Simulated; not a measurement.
# SmS2Rb, a composed functional: a self-consistent calculation at fixed positions

Program: an electronic-structure code (development build), plane waves with its own PAW datasets. The cell matches entry 4030794 of the Crystallography Open Database, at 1.032 times its volume per atom.

## Input

Lengths are in Å, energies in eV and positions fractional. Keys for the starting density, mixing and convergence are left out.

```yaml
crystal:
  lattice:
    - [2.09347666, 1.20866822, 7.70758176]
    - [-2.09347666, 1.20866822, 7.70758176]
    - [0.0, -2.41733643, 7.70758176]
  atoms:
    - { symbol: Sm, position: [0.5, 0.5, 0.5], spin: 5.0 }
    - { symbol: S, position: [0.2321, 0.2321, 0.2321] }
    - { symbol: S, position: [0.7679, 0.7679, 0.7679] }
    - { symbol: Rb, position: [0.0, 0.0, 0.0] }
kpoints:
  mp_grid: { grid: [5, 5, 5], shift: [0, 0, 0] }
magnetization:
  spin_polarized: true
scf:
  occupations: { method: cold, width: 0.0187 }
hamiltonian:
  pseudopotentials: { kind: paw }
  xc: { preset: r2scan0, exx: 0.315 }
basis:
  ecutwfc: 500
```

## Result

- Free energy: -13352.6489 eV per cell, -3338.1622 eV per atom (its zero depends on the PAW datasets)
- Energy extrapolated to zero smearing: -13352.6489 eV per cell
- Valence electrons: 37
- k-points at the start of the run: 19
- Spin: collinear
- Total spin moment of the cell: about 5.0 μB

Electrons near each atom are the smooth valence density's integral over a sphere (radii in Å: Sm 1.40, S 1.32, Rb 1.40). The spheres may overlap, only waves up to 11 Å⁻¹ are summed, and the values aren't ionic charges. The spin moments are the program's own, from other spheres that don't overlap.

| Atom | Electrons | Spin moment, μB |
|---|---|---|
| Sm 1 | 13.42 | 5.03 |
| S 2 | 5.40 | -0.04 |
| S 3 | 5.40 | -0.04 |
| Rb 4 | 7.47 | 0.00 |

Long-wave Fourier components of the smooth valence density, as its integral over the cell times exp(-iG·r), in electrons:

| h k l | d, Å | Re | Im |
|---|---|---|---|
| 1 1 1 | 7.708 | -9.99 | 0.00 |
| 2 2 2 | 3.854 | 9.85 | 0.00 |
| 0 0 1 | 3.582 | -3.97 | 0.00 |
| 0 1 0 | 3.582 | -3.97 | 0.00 |
| 1 0 0 | 3.582 | -3.97 | 0.00 |
| 0 1 1 | 3.460 | 7.98 | 0.00 |
| 1 0 1 | 3.460 | 7.98 | 0.00 |
| 1 1 0 | 3.460 | 7.98 | 0.00 |
| 1 1 2 | 3.072 | 18.1 | 0.00 |
| 1 2 1 | 3.072 | 18.1 | 0.00 |
| 2 1 1 | 3.072 | 18.1 | 0.00 |
| 1 2 2 | 2.853 | -1.61 | 0.00 |
| 2 1 2 | 2.853 | -1.62 | 0.00 |
| 2 2 1 | 2.853 | -1.61 | 0.00 |

This state isn't known to be the ground state. A hybrid can settle in a wrong state on a partly filled d or f shell, so these values are doubtful.
